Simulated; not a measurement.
# Be4Zr2, PBE: a self-consistent calculation at fixed positions

Program: an electronic-structure code (development build), plane waves with its own PAW datasets. The cell is a known structure type with other elements put in, at an estimated volume. It was generated, and needn't be a real material.

## Input

Lengths are in Å, energies in eV and positions fractional. Keys for the starting density, mixing and convergence are left out.

```yaml
crystal:
  lattice:
    - [0.0, 3.354421, 3.354421]
    - [3.354421, 0.0, 3.354421]
    - [3.354421, 3.354421, 0.0]
  atoms:
    - { symbol: Be, position: [0.625, 0.625, 0.625] }
    - { symbol: Be, position: [0.125, 0.625, 0.625] }
    - { symbol: Be, position: [0.625, 0.625, 0.125] }
    - { symbol: Be, position: [0.625, 0.125, 0.625] }
    - { symbol: Zr, position: [0.0, 0.0, 0.0] }
    - { symbol: Zr, position: [0.25, 0.25, 0.25] }
kpoints:
  mp_grid: { grid: [5, 5, 5], shift: [0.0, 0.0, 0.0] }
magnetization:
  spin_polarized: false
scf:
  occupations: { method: fermi_dirac }
  lower_state_search: "off"
hamiltonian:
  pseudopotentials: { kind: paw }
  xc: pbe
basis:
  ecutwfc: 420
```

## Result

- Free energy: -8739.2950 eV per cell, -1456.5492 eV per atom (its zero depends on the PAW datasets)
- Energy extrapolated to zero smearing: -8739.2197 eV per cell
- Valence electrons: 32
- k-points at the start of the run: 10
- Spin: not polarised

Electrons near each atom are the smooth valence density's integral over a sphere (radii in Å: Be 1.31, Zr 1.40). The spheres may overlap, only waves up to 11 Å⁻¹ are summed, and the values aren't ionic charges.

| Atom | Electrons |
|---|---|
| Be 1 | 2.09 |
| Be 2 | 2.09 |
| Be 3 | 2.09 |
| Be 4 | 2.09 |
| Zr 5 | 10.27 |
| Zr 6 | 10.27 |

Long-wave Fourier components of the smooth valence density, as the integral over the cell of the density times exp(-iG·r), in electrons:

| h k l | d, Å | Re | Im |
|---|---|---|---|
| 1 1 1 | 3.873 | 6.20 | 6.20 |
| 0 0 1 | 3.873 | 6.20 | -6.20 |
| 0 1 0 | 3.873 | 6.20 | -6.20 |
| 1 0 0 | 3.873 | 6.20 | -6.20 |
| 1 2 1 | 2.372 | 8.49 | 0.00 |
| 2 1 1 | 2.372 | 8.49 | 0.00 |
| 0 1 -1 | 2.372 | 8.49 | 0.00 |
| 1 0 -1 | 2.372 | 8.49 | 0.00 |
| 1 1 2 | 2.372 | 8.49 | 0.00 |
| 1 -1 0 | 2.372 | 8.49 | 0.00 |
| 0 1 2 | 2.023 | 3.36 | 3.36 |
| 0 2 1 | 2.023 | 3.36 | 3.36 |
| 1 0 2 | 2.023 | 3.36 | 3.36 |
| 1 2 0 | 2.023 | 3.36 | 3.36 |

This state isn't known to be the ground state.
